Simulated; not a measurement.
# Sr2TaO6, a composed functional: a self-consistent calculation at fixed positions

Program: an electronic-structure code (development build), plane waves with its own PAW datasets. The cell is a crystal's, with a point defect. It was generated, and needn't be a real material.

## Input

Lengths are in Å, energies in eV and positions fractional. Keys for the starting density, mixing and convergence are left out.

```yaml
crystal:
  lattice:
    - [-0.012807, 5.520896, -0.038801]
    - [5.447913, -0.012807, 0.029678]
    - [2.69654, 2.781516, -3.923029]
  atoms:
    - { symbol: Sr, position: [0.75158, 0.260472, 0.501076] }
    - { symbol: Sr, position: [0.251316, 0.761262, 0.48221] }
    - { symbol: Ta, position: [0.499405, 0.495493, 0.999469] }
    - { symbol: O, position: [0.251783, 0.243945, 0.491964] }
    - { symbol: O, position: [0.746176, 0.745341, 0.511291] }
    - { symbol: O, position: [0.231672, 0.279534, 0.985689] }
    - { symbol: O, position: [0.275375, 0.784884, 0.986863] }
    - { symbol: O, position: [0.77324, 0.753659, 0.999664] }
    - { symbol: O, position: [0.724504, 0.221644, 0.997446] }
kpoints:
  mp_grid: { grid: [4, 4, 5], shift: [0.0, 0.5, 0.5] }
magnetization:
  spin_polarized: false
scf:
  occupations: { method: fermi_dirac }
  lower_state_search: "off"
hamiltonian:
  pseudopotentials: { kind: paw }
  xc: { exchange: r2scan, correlation: pbe }
basis:
  ecutwfc: 500
```

## Result

- Free energy: -20466.7280 eV per cell, -2274.0809 eV per atom (its zero depends on the PAW datasets)
- Energy extrapolated to zero smearing: -20466.5533 eV per cell
- Valence electrons: 69
- k-points at the start of the run: 40
- Spin: not polarised

Electrons near each atom are the smooth valence density's integral over a sphere (radii in Å: Sr 1.40, Ta 1.40, O 0.95). The spheres may overlap, only waves up to 11 Å⁻¹ are summed, and the values aren't ionic charges.

| Atom | Electrons |
|---|---|
| Sr 1 | 8.04 |
| Sr 2 | 8.04 |
| Ta 3 | 12.25 |
| O 4 | 5.64 |
| O 5 | 5.66 |
| O 6 | 5.63 |
| O 7 | 5.59 |
| O 8 | 5.54 |
| O 9 | 5.64 |

Long-wave Fourier components of the smooth valence density, as its integral over the cell times exp(-iG·r), in electrons:

| h k l | d, Å | Re | Im |
|---|---|---|---|
| 1 0 1 | 4.543 | -9.83 | -0.12 |
| 0 1 0 | 4.496 | -7.66 | -0.24 |
| 1 0 0 | 4.484 | -9.48 | -0.07 |
| 0 1 1 | 4.450 | -7.52 | -0.28 |
| 0 0 1 | 3.918 | 6.45 | 0.47 |
| 1 -1 0 | 3.886 | 6.21 | -0.52 |
| 1 1 1 | 3.869 | 6.01 | 1.93 |
| 1 -1 1 | 2.784 | 5.47 | 1.65 |
| 2 0 1 | 2.760 | 6.56 | -0.17 |
| 1 1 2 | 2.756 | 5.43 | 1.15 |
| 1 1 0 | 2.750 | 5.22 | 0.06 |
| 1 -1 -1 | 2.735 | 5.50 | 0.64 |
| 0 2 1 | 2.724 | 6.23 | 1.42 |
| 1 0 2 | 2.374 | -2.23 | 0.04 |

This state isn't known to be the ground state.
